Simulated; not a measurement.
# Au2Sb2, HSE06: a self-consistent calculation at fixed positions

Program: an electronic-structure code (development build), plane waves with its own PAW datasets. The cell is a known structure type with other elements put in, then strained and with its atoms displaced. It was generated, and needn't be a real material.

## Input

Lengths are in Å, energies in eV and positions fractional. Keys for the starting density, mixing and convergence are left out.

```yaml
crystal:
  lattice:
    - [2.03304, 3.527934, -0.001602]
    - [-2.001345, 3.509635, -0.025072]
    - [0.031097, -0.020405, 5.411629]
  atoms:
    - { symbol: Au, position: [0.002462, 0.052713, 0.044281] }
    - { symbol: Au, position: [0.05197, 0.962652, 0.550988] }
    - { symbol: Sb, position: [0.334576, 0.313814, 0.203039] }
    - { symbol: Sb, position: [0.727391, 0.690113, 0.713816] }
kpoints:
  mp_grid: { grid: [3, 3, 2], shift: [0, 0, 0] }
magnetization:
  spin_polarized: false
scf:
  occupations: { method: fermi_dirac }
hamiltonian:
  pseudopotentials: { kind: paw }
  xc: hse06
basis:
  ecutwfc: 420
```

## Result

The hybrid ran on the mesh above. Its free energy and density were then corrected to a 5×5×4 mesh, by adding the change that a PBE run showed between the two meshes.

- Free energy: -39278.2881 eV per cell, -9819.5720 eV per atom (its zero depends on the PAW datasets)
- Valence electrons: 68
- k-points at the start of the run: 10
- Spin: not polarised

Electrons near each atom are the smooth valence density's integral over a sphere (radii in Å: Au 1.40, Sb 1.40). The spheres may overlap, only waves up to 11 Å⁻¹ are summed, and the values aren't ionic charges.

| Atom | Electrons |
|---|---|
| Au 1 | 18.46 |
| Au 2 | 18.40 |
| Sb 3 | 13.53 |
| Sb 4 | 13.50 |

Long-wave Fourier components of the smooth valence density, as its integral over the cell times exp(-iG·r), in electrons:

| h k l | d, Å | Re | Im |
|---|---|---|---|
| 0 0 1 | 5.411 | 1.00 | 0.86 |
| 1 1 0 | 3.519 | 11.1 | -2.65 |
| 1 0 0 | 3.514 | 19.3 | -3.17 |
| 0 1 0 | 3.486 | 17.7 | -1.13 |
| 1 1 -1 | 2.960 | -10.5 | 1.92 |
| 1 0 1 | 2.955 | -14.8 | 2.52 |
| 0 1 -1 | 2.949 | 17.1 | -11.0 |
| 1 1 1 | 2.940 | 9.86 | -1.62 |
| 1 0 -1 | 2.938 | 14.2 | -4.08 |
| 0 1 1 | 2.912 | -17.7 | -9.54 |
| 0 0 2 | 2.706 | 3.50 | -20.1 |
| 1 1 -2 | 2.153 | 21.1 | -0.12 |
| 0 1 -2 | 2.152 | 17.6 | 5.04 |
| 1 0 2 | 2.150 | 14.3 | -9.75 |

This state isn't known to be the ground state.
